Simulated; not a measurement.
# Bi4Pt6, a composed functional: a self-consistent calculation at fixed positions

Program: an electronic-structure code (development build), plane waves with its own PAW datasets. The cell is a known structure type with other elements put in, then strained and with its atoms displaced. It was generated, and needn't be a real material.

## Input

Lengths are in Å, energies in eV and positions fractional. Keys for the starting density, mixing and convergence are left out.

```yaml
crystal:
  lattice:
    - [5.769643, -0.016839, -0.02716]
    - [-0.016839, 5.770372, 0.030739]
    - [-0.02716, 0.030739, 5.713707]
  atoms:
    - { symbol: Bi, position: [0.493989, 0.492377, 0.49948] }
    - { symbol: Bi, position: [0.497583, 0.0148, 0.990317] }
    - { symbol: Bi, position: [0.993683, 0.986546, 0.505994] }
    - { symbol: Bi, position: [0.009426, 0.506226, 0.992107] }
    - { symbol: Pt, position: [0.249568, 0.754348, 0.753908] }
    - { symbol: Pt, position: [0.256897, 0.746326, 0.251666] }
    - { symbol: Pt, position: [0.752335, 0.251181, 0.756589] }
    - { symbol: Pt, position: [0.250628, 0.251184, 0.741771] }
    - { symbol: Pt, position: [0.754722, 0.259412, 0.24829] }
    - { symbol: Pt, position: [0.754639, 0.760319, 0.253694] }
kpoints:
  mp_grid: { grid: [2, 2, 2], shift: [0, 0, 0] }
magnetization:
  spin_polarized: false
scf:
  occupations: { method: gaussian, width: 0.2476 }
hamiltonian:
  pseudopotentials: { kind: paw }
  xc: { exchange: pbesol, correlation: pbesol, exx: { coeff: 0.165 } }
basis:
  ecutwfc: 420
```

## Result

The hybrid ran on the mesh above. Its free energy and density were then corrected to a 3×3×3 mesh, by adding the change that a PBEsol run showed between the two meshes.

- Free energy: -123527.1905 eV per cell, -12352.7190 eV per atom (its zero depends on the PAW datasets)
- Valence electrons: 168
- k-points at the start of the run: 8
- Spin: not polarised

Electrons near each atom are the smooth valence density's integral over a sphere (radii in Å: Bi 1.40, Pt 1.40). The spheres may overlap, only waves up to 11 Å⁻¹ are summed, and the values aren't ionic charges.

| Atom | Electrons |
|---|---|
| Bi 1 | 13.59 |
| Bi 2 | 13.62 |
| Bi 3 | 13.60 |
| Bi 4 | 13.59 |
| Pt 5 | 17.64 |
| Pt 6 | 17.54 |
| Pt 7 | 17.60 |
| Pt 8 | 17.64 |
| Pt 9 | 17.49 |
| Pt 10 | 17.50 |

Long-wave Fourier components of the smooth valence density, as its integral over the cell times exp(-iG·r), in electrons:

| h k l | d, Å | Re | Im |
|---|---|---|---|
| 0 1 0 | 5.770 | -0.15 | -0.22 |
| 1 0 0 | 5.769 | 0.43 | -0.87 |
| 0 0 1 | 5.713 | -0.17 | 1.71 |
| 1 -1 0 | 4.092 | -27.1 | -0.75 |
| 0 1 1 | 4.082 | 27.1 | -0.12 |
| 1 0 -1 | 4.079 | -27.1 | -0.15 |
| 1 1 0 | 4.068 | 27.0 | 3.29 |
| 1 0 1 | 4.041 | 27.0 | 0.39 |
| 0 1 -1 | 4.038 | -27.0 | -1.99 |
| 1 -1 -1 | 3.349 | -37.7 | 0.36 |
| 1 1 1 | 3.315 | -32.6 | -1.02 |
| 1 1 -1 | 3.312 | -32.8 | 0.29 |
| 1 -1 1 | 3.304 | -34.9 | -0.98 |
| 0 2 0 | 2.885 | -32.8 | 3.00 |

This state isn't known to be the ground state.
